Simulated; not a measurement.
# K2Se, PBE: a self-consistent calculation at fixed positions

Program: an electronic-structure code (development build), plane waves with its own PAW datasets. The cell is a known structure type with other elements put in, then strained and with its atoms displaced. It was generated, and needn't be a real material.

## Input

Lengths are in Å, energies in eV and positions fractional. Keys for the starting density, mixing and convergence are left out.

```yaml
crystal:
  lattice:
    - [-0.079796, 4.020684, 3.944634]
    - [3.942935, -0.011093, 3.875932]
    - [3.934754, 3.943801, -0.002913]
  atoms:
    - { symbol: K, position: [0.331983, 0.110638, 0.266033] }
    - { symbol: K, position: [0.750037, 0.729829, 0.744398] }
    - { symbol: Se, position: [0.011012, 0.087195, 0.017512] }
kpoints:
  mp_grid: { grid: [4, 4, 4], shift: [0.0, 0.0, 0.5] }
magnetization:
  spin_polarized: false
scf:
  occupations: { method: fermi_dirac, width: 0.069 }
  lower_state_search: "off"
hamiltonian:
  pseudopotentials: { kind: paw }
  xc: pbe
basis:
  ecutwfc: 420
```

## Result

- Free energy: -8547.3913 eV per cell, -2849.1304 eV per atom (its zero depends on the PAW datasets)
- Energy extrapolated to zero smearing: -8547.3913 eV per cell
- Valence electrons: 34
- k-points at the start of the run: 32
- Spin: not polarised

Electrons near each atom are the smooth valence density's integral over a sphere (radii in Å: K 1.40, Se 1.40). The spheres may overlap, only waves up to 11 Å⁻¹ are summed, and the values aren't ionic charges.

| Atom | Electrons |
|---|---|
| K 1 | 7.87 |
| K 2 | 7.84 |
| Se 3 | 15.00 |

Long-wave Fourier components of the smooth valence density, as its integral over the cell times exp(-iG·r), in electrons:

| h k l | d, Å | Re | Im |
|---|---|---|---|
| 1 0 0 | 4.658 | 10.5 | -0.07 |
| 0 1 0 | 4.551 | 15.9 | -4.81 |
| 0 0 1 | 4.540 | 12.7 | -1.48 |
| 1 1 1 | 4.535 | 9.58 | -9.23 |
| 1 0 1 | 3.987 | 1.41 | 1.07 |
| 0 1 1 | 3.978 | -0.38 | -13.2 |
| 1 1 0 | 3.911 | -1.44 | -10.3 |
| 1 -1 0 | 2.847 | 14.9 | -0.54 |
| 2 1 1 | 2.815 | 16.5 | -7.85 |
| 1 0 -1 | 2.814 | 19.5 | -1.65 |
| 1 1 2 | 2.785 | 16.2 | -5.99 |
| 0 1 -1 | 2.769 | 16.5 | -0.01 |
| 1 2 1 | 2.764 | 9.45 | -4.20 |
| 2 0 1 | 2.429 | 12.7 | -4.60 |

This state isn't known to be the ground state.
